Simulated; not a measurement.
# Ni4ZrSb, PBE: a self-consistent calculation at fixed positions

Program: an electronic-structure code (development build), plane waves with its own PAW datasets. The cell is a known structure type with other elements put in, at an estimated volume. It was generated, and needn't be a real material.

## Input

Lengths are in Å, energies in eV and positions fractional. Keys for the starting density, mixing and convergence are left out.

```yaml
crystal:
  lattice:
    - [0.0, 3.640515, 3.640515]
    - [3.640515, 0.0, 3.640515]
    - [3.640515, 3.640515, 0.0]
  atoms:
    - { symbol: Ni, position: [0.625, 0.625, 0.625] }
    - { symbol: Ni, position: [0.125, 0.625, 0.625] }
    - { symbol: Ni, position: [0.625, 0.625, 0.125] }
    - { symbol: Ni, position: [0.625, 0.125, 0.625] }
    - { symbol: Zr, position: [0.0, 0.0, 0.0] }
    - { symbol: Sb, position: [0.25, 0.25, 0.25] }
kpoints:
  mp_grid: { grid: [4, 4, 4], shift: [0.0, 0.0, 0.0] }
magnetization:
  spin_polarized: false
scf:
  occupations: { method: fermi_dirac, width: 0.0131 }
  lower_state_search: "off"
hamiltonian:
  pseudopotentials: { kind: paw }
  xc: pbe
basis:
  ecutwfc: 420
```

## Result

- Free energy: -34028.4890 eV per cell, -5671.4148 eV per atom (its zero depends on the PAW datasets)
- Energy extrapolated to zero smearing: -34028.4830 eV per cell
- Valence electrons: 99
- k-points at the start of the run: 8
- Spin: not polarised

Electrons near each atom are the smooth valence density's integral over a sphere (radii in Å: Ni 1.38, Zr 1.40, Sb 1.40). The spheres may overlap, only waves up to 11 Å⁻¹ are summed, and the values aren't ionic charges.

| Atom | Electrons |
|---|---|
| Ni 1 | 17.59 |
| Ni 2 | 17.59 |
| Ni 3 | 17.59 |
| Ni 4 | 17.59 |
| Zr 5 | 9.89 |
| Sb 6 | 13.06 |

Long-wave Fourier components of the smooth valence density, as its integral over the cell times exp(-iG·r), in electrons:

| h k l | d, Å | Re | Im |
|---|---|---|---|
| 0 1 0 | 4.204 | -13.9 | 10.8 |
| 1 0 0 | 4.204 | -13.9 | 10.8 |
| 0 0 1 | 4.204 | -13.9 | 10.8 |
| 1 1 1 | 4.204 | -13.9 | -10.8 |
| 1 1 0 | 3.640 | -3.08 | 0.00 |
| 0 1 1 | 3.640 | -3.08 | 0.00 |
| 1 0 1 | 3.640 | -3.08 | 0.00 |
| 1 -1 0 | 2.574 | 12.5 | 0.00 |
| 0 1 -1 | 2.574 | 12.5 | 0.00 |
| 1 0 -1 | 2.574 | 12.5 | 0.00 |
| 1 2 1 | 2.574 | 12.5 | 0.00 |
| 2 1 1 | 2.574 | 12.5 | 0.00 |
| 1 1 2 | 2.574 | 12.5 | 0.00 |
| 0 2 1 | 2.195 | 19.6 | 22.4 |

This state isn't known to be the ground state.
